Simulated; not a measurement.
# Sr4Cr4S4O4, PBE +U: a self-consistent calculation at fixed positions

Program: an electronic-structure code (development build), plane waves with its own PAW datasets. The cell is a known structure type with other elements put in, at an estimated volume. It was generated, and needn't be a real material.

## Input

Lengths are in Å, energies in eV and positions fractional. Keys for the starting density, mixing and convergence are left out.

```yaml
crystal:
  lattice:
    - [5.70634292, -6.17127348, 0.0]
    - [1.90211431, 6.17127348, 0.0]
    - [0.0, 0.0, -5.87404322]
  atoms:
    - { symbol: Sr, position: [0.303975, 0.088075, 0.75] }
    - { symbol: Sr, position: [0.803975, 0.588075, 0.75] }
    - { symbol: Sr, position: [0.196025, 0.411925, 0.25] }
    - { symbol: Sr, position: [0.696025, 0.911925, 0.25] }
    - { symbol: Cr, position: [0.45111, 0.64667, 0.75], spin: 3.0 }
    - { symbol: Cr, position: [0.95111, 0.14667, 0.75], spin: -3.0 }
    - { symbol: Cr, position: [0.04889, 0.85333, 0.25], spin: 3.0 }
    - { symbol: Cr, position: [0.54889, 0.35333, 0.25], spin: -3.0 }
    - { symbol: S, position: [0.15303, 0.54091, 0.75] }
    - { symbol: S, position: [0.65303, 0.04091, 0.75] }
    - { symbol: S, position: [0.34697, 0.95909, 0.25] }
    - { symbol: S, position: [0.84697, 0.45909, 0.25] }
    - { symbol: O, position: [0.0, 0.0, 0.0] }
    - { symbol: O, position: [0.5, 0.5, 0.0] }
    - { symbol: O, position: [0.0, 0.0, 0.5] }
    - { symbol: O, position: [0.5, 0.5, 0.5] }
kpoints:
  mp_grid: { grid: [3, 3, 3], shift: [0.0, 0.0, 0.0] }
magnetization:
  spin_polarized: true
scf:
  occupations: { method: tetrahedron }
hamiltonian:
  pseudopotentials: { kind: paw }
  xc: pbe
  hubbard:
    projectors: all-electron-ortho-atomic
    sites: [{ species: Cr, l: d, u_eff: 1.11 }]
basis:
  ecutwfc: 420
```

## Result

- Free energy: -33577.9913 eV per cell, -2098.6245 eV per atom (its zero depends on the PAW datasets)
- Valence electrons: 144
- k-points at the start of the run: 10
- Spin: collinear
- Total spin moment of the cell: about 0.0 μB

Electrons near each atom are the smooth valence density's integral over a sphere (radii in Å: Sr 1.40, Cr 1.40, S 1.32, O 0.95). The spheres may overlap, only waves up to 11 Å⁻¹ are summed, and the values aren't ionic charges. The spin moments are the program's own, from other spheres that don't overlap.

| Atom | Electrons | Spin moment, μB |
|---|---|---|
| Sr 1 | 8.06 | 0.00 |
| Sr 2 | 8.06 | 0.00 |
| Sr 3 | 8.06 | 0.00 |
| Sr 4 | 8.06 | 0.00 |
| Cr 5 | 14.02 | 2.38 |
| Cr 6 | 14.02 | -2.38 |
| Cr 7 | 14.02 | 2.38 |
| Cr 8 | 14.02 | -2.38 |
| S 9 | 5.57 | 0.00 |
| S 10 | 5.57 | 0.00 |
| S 11 | 5.57 | 0.00 |
| S 12 | 5.57 | 0.00 |
| O 13 | 5.72 | 0.00 |
| O 14 | 5.72 | 0.00 |
| O 15 | 5.72 | 0.00 |
| O 16 | 5.72 | 0.00 |

Long-wave Fourier components of the smooth valence density, as its integral over the cell times exp(-iG·r), in electrons:

| h k l | d, Å | Re | Im |
|---|---|---|---|
| 1 -1 0 | 6.171 | 30.7 | 0.00 |
| 1 -1 1 | 4.255 | -27.8 | 0.00 |
| 1 -1 -1 | 4.255 | 27.8 | 0.00 |
| 1 1 0 | 3.635 | 31.4 | 0.00 |
| 2 0 0 | 3.635 | 31.4 | 0.00 |
| 1 1 1 | 3.091 | 23.4 | 0.00 |
| 1 1 -1 | 3.091 | -23.4 | 0.00 |
| 2 0 1 | 3.091 | -23.4 | 0.00 |
| 2 0 -1 | 3.091 | 23.4 | 0.00 |
| 2 -2 0 | 3.086 | -26.8 | 0.00 |
| 0 0 2 | 2.937 | -47.7 | 0.00 |
| 0 2 0 | 2.793 | 23.4 | 0.00 |
| 3 -1 0 | 2.793 | 23.4 | 0.00 |
| 2 -2 1 | 2.732 | -6.69 | 0.00 |

This state isn't known to be the ground state.
